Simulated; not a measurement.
# In4As4Ca2, PBE: a self-consistent calculation at fixed positions

Program: an electronic-structure code (development build), plane waves with its own PAW datasets. The cell is strained, with displaced atoms. It was generated, and needn't be a real material.

## Input

Lengths are in Å, energies in eV and positions fractional. Keys for the starting density, mixing and convergence are left out.

```yaml
crystal:
  lattice:
    - [4.140883, -0.031156, -0.115213]
    - [-2.097424, 3.648721, 0.156162]
    - [-0.492326, 0.486294, 16.781278]
  atoms:
    - { symbol: In, position: [0.30255, 0.661564, 0.179463] }
    - { symbol: In, position: [0.575952, 0.323174, 0.665312] }
    - { symbol: In, position: [0.232444, 0.567263, 0.321148] }
    - { symbol: In, position: [0.645238, 0.360698, 0.82403] }
    - { symbol: As, position: [0.268487, 0.55292, 0.607864] }
    - { symbol: As, position: [0.682858, 0.392059, 0.086855] }
    - { symbol: As, position: [0.298708, 0.646256, 0.904882] }
    - { symbol: As, position: [0.681263, 0.359565, 0.393039] }
    - { symbol: Ca, position: [0.989063, 0.928024, 0.996658] }
    - { symbol: Ca, position: [0.937655, 0.995133, 0.49784] }
kpoints:
  mp_grid: { grid: [5, 5, 1], shift: [0.5, 0.5, 0.0] }
magnetization:
  spin_polarized: false
scf:
  occupations: { method: fermi_dirac }
  lower_state_search: "off"
hamiltonian:
  pseudopotentials: { kind: paw }
  xc: pbe
basis:
  ecutwfc: 420
```

## Result

- Free energy: -45450.7480 eV per cell, -4545.0748 eV per atom (its zero depends on the PAW datasets)
- Energy extrapolated to zero smearing: -45450.7346 eV per cell
- Valence electrons: 132
- k-points at the start of the run: 13
- Spin: not polarised

Electrons near each atom are the smooth valence density's integral over a sphere (radii in Å: In 1.40, As 1.40, Ca 1.40). The spheres may overlap, only waves up to 11 Å⁻¹ are summed, and the values aren't ionic charges.

| Atom | Electrons |
|---|---|
| In 1 | 11.56 |
| In 2 | 11.85 |
| In 3 | 11.75 |
| In 4 | 11.49 |
| As 5 | 14.55 |
| As 6 | 14.18 |
| As 7 | 14.18 |
| As 8 | 14.31 |
| Ca 9 | 8.71 |
| Ca 10 | 8.50 |

Long-wave Fourier components of the smooth valence density, as its integral over the cell times exp(-iG·r), in electrons:

| h k l | d, Å | Re | Im |
|---|---|---|---|
| 0 0 1 | 16.742 | 1.02 | 0.16 |
| 0 0 2 | 8.371 | 8.09 | 0.39 |
| 0 0 3 | 5.581 | 7.95 | 3.15 |
| 0 0 4 | 4.186 | -35.0 | -1.44 |
| 0 1 0 | 3.628 | -43.4 | -3.63 |
| 1 -1 0 | 3.612 | -16.8 | -3.89 |
| 1 -1 -1 | 3.589 | -7.08 | -13.4 |
| 0 1 1 | 3.588 | 7.15 | 12.0 |
| 1 0 0 | 3.574 | -16.6 | -4.48 |
| 1 0 -1 | 3.511 | -1.76 | 6.77 |
| 0 1 -1 | 3.506 | -4.91 | 8.91 |
| 1 0 1 | 3.480 | -1.40 | -7.02 |
| 1 -1 1 | 3.477 | 0.43 | -0.30 |
| 1 -1 -2 | 3.414 | 12.5 | 4.61 |

This state isn't known to be the ground state.
